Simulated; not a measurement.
# Be3CrS4, PBE: a self-consistent calculation at fixed positions

Program: an electronic-structure code (development build), plane waves with its own PAW datasets. The cell is a crystal's, with a point defect. It was generated, and needn't be a real material.

## Input

Lengths are in Å, energies in eV and positions fractional. Keys for the starting density, mixing and convergence are left out.

```yaml
crystal:
  lattice:
    - [-2.533241, 2.475544, 4.899751]
    - [2.529736, -2.536921, 4.928687]
    - [2.495082, 2.469826, -0.016221]
  atoms:
    - { symbol: Be, position: [0.00049, 0.000568, 0.010647] }
    - { symbol: Be, position: [0.985784, 0.499664, 0.492886] }
    - { symbol: Be, position: [0.498114, 0.996421, 0.502606] }
    - { symbol: Cr, position: [0.508583, 0.500832, 0.01085] }
    - { symbol: S, position: [0.133456, 0.123582, 0.519294] }
    - { symbol: S, position: [0.129371, 0.622442, 0.99428] }
    - { symbol: S, position: [0.628858, 0.126974, 0.010983] }
    - { symbol: S, position: [0.604295, 0.639622, 0.497331] }
kpoints:
  mp_grid: { grid: [3, 3, 5], shift: [0.0, 0.5, 0.0] }
magnetization:
  spin_polarized: false
scf:
  occupations: { method: gaussian, width: 0.0251 }
  lower_state_search: "off"
hamiltonian:
  pseudopotentials: { kind: paw }
  xc: pbe
basis:
  ecutwfc: 420
```

## Result

- Free energy: -7269.2401 eV per cell, -908.6550 eV per atom (its zero depends on the PAW datasets)
- Energy extrapolated to zero smearing: -7269.2401 eV per cell
- Valence electrons: 44
- k-points at the start of the run: 23
- Spin: not polarised

Electrons near each atom are the smooth valence density's integral over a sphere (radii in Å: Be 1.31, Cr 1.40, S 1.32). The spheres may overlap, only waves up to 11 Å⁻¹ are summed, and the values aren't ionic charges.

| Atom | Electrons |
|---|---|
| Be 1 | 2.15 |
| Be 2 | 2.04 |
| Be 3 | 2.30 |
| Cr 4 | 14.24 |
| S 5 | 5.51 |
| S 6 | 5.57 |
| S 7 | 5.60 |
| S 8 | 5.83 |

Long-wave Fourier components of the smooth valence density, as its integral over the cell times exp(-iG·r), in electrons:

| h k l | d, Å | Re | Im |
|---|---|---|---|
| 0 1 0 | 5.791 | -10.7 | 0.33 |
| 1 0 0 | 5.745 | -11.6 | 0.10 |
| 1 1 0 | 4.914 | 10.8 | -0.82 |
| 1 -1 0 | 3.562 | 9.58 | 0.17 |
| 0 0 1 | 3.510 | 9.56 | -0.54 |
| 1 0 -1 | 3.014 | -9.05 | -0.20 |
| 0 1 1 | 3.006 | -9.08 | 0.52 |
| 0 1 -1 | 2.998 | -9.21 | -0.89 |
| 1 2 0 | 2.986 | -8.75 | 0.46 |
| 1 0 1 | 2.978 | -7.99 | 1.84 |
| 2 1 0 | 2.967 | -9.32 | 1.53 |
| 0 2 0 | 2.895 | 10.3 | -10.1 |
| 2 0 0 | 2.873 | 10.6 | -10.7 |
| 1 1 -1 | 2.869 | 10.3 | 9.97 |

This state isn't known to be the ground state.
